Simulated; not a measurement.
# Pd2Te2Lu, BLYP +U: a self-consistent calculation at fixed positions

Program: an electronic-structure code (development build), plane waves with its own PAW datasets. The cell is a known structure type with other elements put in, then strained and with its atoms displaced. It was generated, and needn't be a real material.

## Input

Lengths are in Å, energies in eV and positions fractional. Keys for the starting density, mixing and convergence are left out.

```yaml
crystal:
  lattice:
    - [0.128703, 4.64551, -0.037948]
    - [4.676294, 0.128703, 0.035151]
    - [2.360161, 2.432813, -5.67864]
  atoms:
    - { symbol: Pd, position: [0.78095, 0.222637, 0.521176] }
    - { symbol: Pd, position: [0.306645, 0.695977, 0.471505] }
    - { symbol: Te, position: [0.359837, 0.357583, 0.202979] }
    - { symbol: Te, position: [0.626597, 0.63106, 0.77033] }
    - { symbol: Lu, position: [0.949707, 0.961554, 0.030453] }
kpoints:
  mp_grid: { grid: [4, 4, 3], shift: [0.5, 0.0, 0.5] }
magnetization:
  spin_polarized: false
scf:
  occupations: { method: fermi_dirac }
  lower_state_search: "off"
hamiltonian:
  pseudopotentials: { kind: paw }
  xc: blyp
  hubbard:
    projectors: all-electron-ortho-atomic
    sites: [{ species: Te, l: p, u_eff: 4.3 }]
basis:
  ecutwfc: 420
```

## Result

- Free energy: -42720.9809 eV per cell, -8544.1962 eV per atom (its zero depends on the PAW datasets)
- Energy extrapolated to zero smearing: -42720.9308 eV per cell
- Valence electrons: 93
- k-points at the start of the run: 24
- Spin: not polarised

Electrons near each atom are the smooth valence density's integral over a sphere (radii in Å: Pd 1.40, Te 1.40, Lu 1.40). The spheres may overlap, only waves up to 11 Å⁻¹ are summed, and the values aren't ionic charges.

| Atom | Electrons |
|---|---|
| Pd 1 | 17.27 |
| Pd 2 | 17.20 |
| Te 3 | 14.41 |
| Te 4 | 14.40 |
| Lu 5 | 22.58 |

Eigenvalues of the Hubbard occupation matrices (for one spin):

- Te 3 5p: 0.63 0.83 0.84
- Te 4 5p: 0.62 0.85 0.86

Long-wave Fourier components of the smooth valence density, as its integral over the cell times exp(-iG·r), in electrons:

| h k l | d, Å | Re | Im |
|---|---|---|---|
| 0 0 1 | 5.676 | -4.30 | -4.41 |
| 0 1 0 | 4.343 | 1.46 | 3.64 |
| 1 0 1 | 4.320 | -2.91 | 0.43 |
| 0 1 1 | 4.296 | 5.70 | 0.37 |
| 1 0 0 | 4.270 | 0.74 | 6.23 |
| 1 1 1 | 3.387 | 11.1 | 9.63 |
| 1 -1 0 | 3.204 | 16.6 | 13.8 |
| 0 1 -1 | 2.963 | 25.0 | 6.21 |
| 1 0 2 | 2.957 | 27.6 | -1.22 |
| 0 1 2 | 2.918 | 13.2 | -3.99 |
| 1 1 2 | 2.910 | 47.5 | 5.84 |
| 1 0 -1 | 2.909 | 30.5 | 6.11 |
| 1 1 0 | 2.907 | 34.7 | 8.24 |
| 0 0 2 | 2.838 | 20.2 | -7.96 |

This state isn't known to be the ground state.
